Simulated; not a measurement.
# P8Be6, a composed functional: a self-consistent calculation at fixed positions

Program: an electronic-structure code (development build), plane waves with its own PAW datasets. The cell is a known structure type with other elements put in, at an estimated volume. It was generated, and needn't be a real material.

## Input

Lengths are in Å, energies in eV and positions fractional. Keys for the starting density, mixing and convergence are left out.

```yaml
crystal:
  lattice:
    - [-3.577526, 3.577526, 3.577526]
    - [3.577526, -3.577526, 3.577526]
    - [3.577526, 3.577526, -3.577526]
  atoms:
    - { symbol: P, position: [0.166, 0.166, 0.166] }
    - { symbol: P, position: [0.834, 0.5, 0.0] }
    - { symbol: P, position: [0.5, 0.0, 0.334] }
    - { symbol: P, position: [0.0, 0.834, 0.5] }
    - { symbol: P, position: [0.334, 0.5, 0.0] }
    - { symbol: P, position: [0.666, 0.666, 0.666] }
    - { symbol: P, position: [0.0, 0.334, 0.5] }
    - { symbol: P, position: [0.5, 0.0, 0.834] }
    - { symbol: Be, position: [0.25, 0.625, 0.375] }
    - { symbol: Be, position: [0.375, 0.25, 0.625] }
    - { symbol: Be, position: [0.75, 0.875, 0.125] }
    - { symbol: Be, position: [0.125, 0.75, 0.875] }
    - { symbol: Be, position: [0.625, 0.375, 0.25] }
    - { symbol: Be, position: [0.875, 0.125, 0.75] }
kpoints:
  mp_grid: { grid: [4, 4, 4], shift: [0.5, 0.5, 0.5] }
magnetization:
  spin_polarized: false
scf:
  occupations: { method: fermi_dirac }
  lower_state_search: "off"
hamiltonian:
  pseudopotentials: { kind: paw }
  xc: { exchange: { pbe: 0.75, rpw86: 0.25 }, correlation: lyp }
basis:
  ecutwfc: 420
```

## Result

- Free energy: -6627.2200 eV per cell, -473.3729 eV per atom (its zero depends on the PAW datasets)
- Energy extrapolated to zero smearing: -6627.1102 eV per cell
- Valence electrons: 52
- k-points at the start of the run: 6
- Spin: not polarised

Electrons near each atom are the smooth valence density's integral over a sphere (radii in Å: P 1.39, Be 1.31). The spheres may overlap, only waves up to 11 Å⁻¹ are summed, and the values aren't ionic charges.

| Atom | Electrons |
|---|---|
| P 1 | 4.49 |
| P 2 | 4.49 |
| P 3 | 4.49 |
| P 4 | 4.49 |
| P 5 | 4.49 |
| P 6 | 4.49 |
| P 7 | 4.49 |
| P 8 | 4.49 |
| Be 9 | 1.88 |
| Be 10 | 1.88 |
| Be 11 | 1.88 |
| Be 12 | 1.88 |
| Be 13 | 1.88 |
| Be 14 | 1.88 |

Long-wave Fourier components of the smooth valence density, as its integral over the cell times exp(-iG·r), in electrons:

| h k l | d, Å | Re | Im |
|---|---|---|---|
| 0 2 -1 | 2.921 | 3.97 | -1.48 |
| 1 1 0 | 2.921 | -3.97 | -1.48 |
| 1 1 -2 | 2.921 | 3.97 | 1.48 |
| 2 0 -1 | 2.921 | -3.97 | 1.48 |
| 0 1 1 | 2.921 | -3.97 | -1.48 |
| 0 1 -2 | 2.921 | -3.97 | -1.48 |
| 1 0 1 | 2.921 | -3.97 | -1.48 |
| 1 0 -2 | 2.921 | 3.97 | 1.48 |
| 1 -2 0 | 2.921 | -3.97 | -1.48 |
| 1 -2 1 | 2.921 | 3.97 | 1.48 |
| 2 -1 0 | 2.921 | 3.97 | -1.48 |
| 2 -1 -1 | 2.921 | 3.97 | -1.48 |
| 0 0 2 | 2.530 | 1.72 | 0.00 |
| 0 2 0 | 2.530 | 1.72 | 0.00 |

This state isn't known to be the ground state.
